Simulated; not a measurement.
# Sr4S4Cu4F4, PBE +U: a self-consistent calculation at fixed positions

Program: an electronic-structure code (development build), plane waves with its own PAW datasets. The cell matches entry 1528746 of the Crystallography Open Database, at 1.006 times its volume per atom.

## Input

Lengths are in Å, energies in eV and positions fractional. Keys for the starting density, mixing and convergence are left out.

```yaml
crystal:
  lattice:
    - [3.96435463, 0.0, 0.0]
    - [0.0, 7.92870925, 0.0]
    - [0.0, 0.0, 8.67728683]
  atoms:
    - { symbol: Sr, position: [0.25, 0.125, 0.1677] }
    - { symbol: Sr, position: [0.25, 0.625, 0.1677] }
    - { symbol: Sr, position: [0.75, 0.375, 0.8323] }
    - { symbol: Sr, position: [0.75, 0.875, 0.8323] }
    - { symbol: S, position: [0.25, 0.125, 0.6648] }
    - { symbol: S, position: [0.25, 0.625, 0.6648] }
    - { symbol: S, position: [0.75, 0.375, 0.3352] }
    - { symbol: S, position: [0.75, 0.875, 0.3352] }
    - { symbol: Cu, position: [0.25, 0.375, 0.0] }
    - { symbol: Cu, position: [0.25, 0.875, 0.0] }
    - { symbol: Cu, position: [0.75, 0.125, 0.0] }
    - { symbol: Cu, position: [0.75, 0.625, 0.0] }
    - { symbol: F, position: [0.25, 0.375, 0.5] }
    - { symbol: F, position: [0.25, 0.875, 0.5] }
    - { symbol: F, position: [0.75, 0.125, 0.5] }
    - { symbol: F, position: [0.75, 0.625, 0.5] }
kpoints:
  mp_grid: { grid: [5, 3, 2], shift: [0.5, 0.5, 0.0] }
magnetization:
  spin_polarized: true
scf:
  occupations: { method: fermi_dirac, width: 0.1054 }
hamiltonian:
  pseudopotentials: { kind: paw }
  xc: pbe
  hubbard:
    projectors: all-electron-ortho-atomic
    sites: [{ species: Cu, l: d, u_eff: 1.97 }]
basis:
  ecutwfc: 420
```

## Result

- Free energy: -47501.2198 eV per cell, -2968.8262 eV per atom (its zero depends on the PAW datasets)
- Energy extrapolated to zero smearing: -47500.9995 eV per cell
- Valence electrons: 168
- k-points at the start of the run: 12
- Spin: collinear
- Total spin moment of the cell: about 6.3 μB

Electrons near each atom are the smooth valence density's integral over a sphere (radii in Å: Sr 1.40, S 1.32, Cu 1.40, F 0.96). The spheres may overlap, only waves up to 11 Å⁻¹ are summed, and the values aren't ionic charges. The spin moments are the program's own, from other spheres that don't overlap.

| Atom | Electrons | Spin moment, μB |
|---|---|---|
| Sr 1 | 8.43 | 0.03 |
| Sr 2 | 8.43 | 0.03 |
| Sr 3 | 8.43 | 0.03 |
| Sr 4 | 8.43 | 0.03 |
| S 5 | 4.93 | 0.72 |
| S 6 | 4.93 | 0.72 |
| S 7 | 4.93 | 0.72 |
| S 8 | 4.93 | 0.72 |
| Cu 9 | 18.81 | 0.07 |
| Cu 10 | 18.81 | 0.07 |
| Cu 11 | 18.81 | 0.07 |
| Cu 12 | 18.81 | 0.07 |
| F 13 | 6.54 | 0.39 |
| F 14 | 6.54 | 0.39 |
| F 15 | 6.54 | 0.39 |
| F 16 | 6.54 | 0.39 |

Long-wave Fourier components of the smooth valence density, as its integral over the cell times exp(-iG·r), in electrons:

| h k l | d, Å | Re | Im |
|---|---|---|---|
| 0 0 1 | 8.677 | 52.4 | 0.00 |
| 0 0 2 | 4.339 | 70.2 | 0.00 |
| 1 0 1 | 3.606 | -7.92 | 0.00 |
| 1 0 -1 | 3.606 | 7.92 | 0.00 |
| 0 2 1 | 3.606 | -7.92 | 0.00 |
| 0 2 -1 | 3.606 | 7.92 | 0.00 |
| 1 0 2 | 2.927 | -23.8 | 0.00 |
| 1 0 -2 | 2.927 | 23.8 | 0.00 |
| 0 2 2 | 2.927 | -23.8 | 0.00 |
| 0 2 -2 | 2.927 | 23.8 | 0.00 |
| 0 0 3 | 2.892 | 27.8 | 0.00 |
| 1 2 0 | 2.803 | 51.5 | 0.00 |
| 1 -2 0 | 2.803 | -51.5 | 0.00 |
| 1 2 1 | 2.667 | 30.7 | 0.00 |

This state isn't known to be the ground state.
